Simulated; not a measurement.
# Se8Mo6Pd, r2SCAN: a self-consistent calculation at fixed positions

Program: an electronic-structure code (development build), plane waves with its own PAW datasets. The cell is a crystal's, with a point defect. It was generated, and needn't be a real material.

## Input

Lengths are in Å, energies in eV and positions fractional. Keys for the starting density, mixing and convergence are left out.

```yaml
crystal:
  lattice:
    - [4.777458, 2.736543, 4.007142]
    - [-4.732453, 2.754852, 3.940128]
    - [0.038359, -5.472557, 3.960514]
  atoms:
    - { symbol: Se, position: [0.241522, 0.281891, 0.215465] }
    - { symbol: Se, position: [0.750092, 0.75093, 0.785319] }
    - { symbol: Se, position: [0.367479, 0.110708, 0.766163] }
    - { symbol: Se, position: [0.752988, 0.376772, 0.125296] }
    - { symbol: Se, position: [0.118446, 0.75161, 0.379969] }
    - { symbol: Mo, position: [0.610172, 0.916583, 0.23697] }
    - { symbol: Se, position: [0.239176, 0.605751, 0.912645] }
    - { symbol: Se, position: [0.850962, 0.262439, 0.604755] }
    - { symbol: Pd, position: [0.97438, 0.008526, 0.019847] }
    - { symbol: Mo, position: [0.18671, 0.38711, 0.592142] }
    - { symbol: Mo, position: [0.58074, 0.213325, 0.452267] }
    - { symbol: Mo, position: [0.377533, 0.598132, 0.228639] }
    - { symbol: Mo, position: [0.781144, 0.544323, 0.410288] }
    - { symbol: Se, position: [0.441642, 0.788677, 0.599778] }
    - { symbol: Mo, position: [0.59374, 0.425876, 0.778283] }
kpoints:
  mp_grid: { grid: [3, 3, 3], shift: [0.5, 0.0, 0.5] }
magnetization:
  spin_polarized: false
scf:
  occupations: { method: fermi_dirac }
  lower_state_search: "off"
hamiltonian:
  pseudopotentials: { kind: paw }
  xc: r2scan
basis:
  ecutwfc: 500
```

## Result

- Free energy: -80610.7124 eV per cell, -5374.0475 eV per atom (its zero depends on the PAW datasets)
- Energy extrapolated to zero smearing: -80610.5247 eV per cell
- Valence electrons: 230
- k-points at the start of the run: 14
- Spin: not polarised

Electrons near each atom are the smooth valence density's integral over a sphere (radii in Å: Se 1.40, Mo 1.40, Pd 1.40). The spheres may overlap, only waves up to 11 Å⁻¹ are summed, and the values aren't ionic charges.

| Atom | Electrons |
|---|---|
| Se 1 | 15.15 |
| Se 2 | 15.11 |
| Se 3 | 15.20 |
| Se 4 | 15.30 |
| Se 5 | 15.24 |
| Mo 6 | 12.44 |
| Se 7 | 15.20 |
| Se 8 | 15.91 |
| Pd 9 | 17.00 |
| Mo 10 | 12.58 |
| Mo 11 | 13.12 |
| Mo 12 | 12.99 |
| Mo 13 | 12.90 |
| Se 14 | 15.07 |
| Mo 15 | 12.84 |

Long-wave Fourier components of the smooth valence density, as its integral over the cell times exp(-iG·r), in electrons:

| h k l | d, Å | Re | Im |
|---|---|---|---|
| 1 0 0 | 6.807 | -17.8 | 1.27 |
| 0 0 1 | 6.753 | -14.6 | 1.46 |
| 0 1 0 | 6.745 | -23.3 | -5.80 |
| 1 0 1 | 4.851 | 8.67 | -13.1 |
| 1 1 0 | 4.829 | 11.9 | -1.34 |
| 0 1 1 | 4.790 | 8.70 | 6.92 |
| 0 1 -1 | 4.755 | 8.80 | -0.72 |
| 1 -1 0 | 4.755 | -5.53 | 4.63 |
| 1 0 -1 | 4.739 | 15.5 | 5.77 |
| 1 1 1 | 3.969 | 25.0 | -0.67 |
| 1 -1 1 | 3.908 | 32.1 | 9.75 |
| 1 1 -1 | 3.888 | 4.32 | 18.2 |
| 1 -1 -1 | 3.868 | 26.4 | 0.69 |
| 2 0 0 | 3.403 | -33.9 | 2.45 |

This state isn't known to be the ground state.
